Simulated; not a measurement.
# O2CoTm, LDA: a self-consistent calculation at fixed positions

Program: an electronic-structure code (development build), plane waves with its own PAW datasets. The cell is a known structure type with other elements put in, at an estimated volume. It was generated, and needn't be a real material.

## Input

Lengths are in Å, energies in eV and positions fractional. Keys for the starting density, mixing and convergence are left out.

```yaml
crystal:
  lattice:
    - [1.5565942, 2.69609384, 0.0]
    - [-1.5565942, 2.69609384, 0.0]
    - [0.0, -1.79739556, 5.18053687]
  atoms:
    - { symbol: O, position: [0.2268, 0.2268, 0.6804] }
    - { symbol: O, position: [0.7732, 0.7732, 0.3196] }
    - { symbol: Co, position: [0.0, 0.0, 0.0], spin: 3, spin_axis: [0.25434, 0.10706, 0.96117] }
    - { symbol: Tm, position: [0.5, 0.5, 0.5], spin: 2, spin_axis: [0.20186, 0.61429, -0.76282] }
kpoints:
  mp_grid: { grid: [7, 7, 4], shift: [0.5, 0.5, 0.0] }
magnetization:
  noncollinear: true
  spin_orbit: false
scf:
  occupations: { method: cold, width: 0.1103 }
hamiltonian:
  pseudopotentials: { kind: paw }
  xc: lda
basis:
  ecutwfc: 420
```

## Result

- Free energy: -18855.5414 eV per cell, -4713.8853 eV per atom (its zero depends on the PAW datasets)
- Energy extrapolated to zero smearing: -18855.5470 eV per cell
- Valence electrons: 52
- k-points at the start of the run: 60
- Spin: spinor wavefunctions
- Total spin moment of the cell: about (-2.0, -2.6, -2.4) μB

Electrons near each atom are the smooth valence density's integral over a sphere (radii in Å: O 0.95, Co 1.39, Tm 1.40). The spheres may overlap, only waves up to 11 Å⁻¹ are summed, and the values aren't ionic charges. The spin moments are the program's own, under a smooth weight round each atom that overlaps its neighbours', so an atom can show some of a neighbour's spin and they needn't add up to the total.

| Atom | Electrons | Spin moment (x, y, z), μB |
|---|---|---|
| O 1 | 5.80 | -0.14, -0.19, -0.17 |
| O 2 | 5.80 | -0.14, -0.19, -0.17 |
| Co 3 | 16.19 | -0.95, -1.25, -1.15 |
| Tm 4 | 22.33 | -0.83, -1.09, -0.99 |

Long-wave Fourier components of the smooth valence density, as its integral over the cell times exp(-iG·r), in electrons:

| h k l | d, Å | Re | Im |
|---|---|---|---|
| 0 0 1 | 5.181 | -9.30 | 0.00 |
| 1 0 0 | 2.656 | -1.66 | 0.00 |
| 1 1 -1 | 2.656 | -1.66 | 0.00 |
| 0 1 0 | 2.656 | -1.66 | 0.00 |
| 0 0 2 | 2.590 | 20.9 | 0.00 |
| 1 0 -1 | 2.547 | 18.0 | 0.00 |
| 1 1 0 | 2.547 | 18.0 | 0.00 |
| 0 1 -1 | 2.547 | 18.0 | 0.00 |
| 0 1 1 | 2.215 | 28.9 | 0.00 |
| 1 0 1 | 2.215 | 28.9 | 0.00 |
| 1 1 -2 | 2.215 | 28.9 | 0.00 |
| 0 1 -2 | 2.037 | 2.26 | 0.00 |
| 1 0 -2 | 2.037 | 2.26 | 0.00 |
| 1 1 1 | 2.037 | 2.26 | 0.00 |

This state isn't known to be the ground state. An open f shell has many self-consistent states, and a run often ends in a higher one.
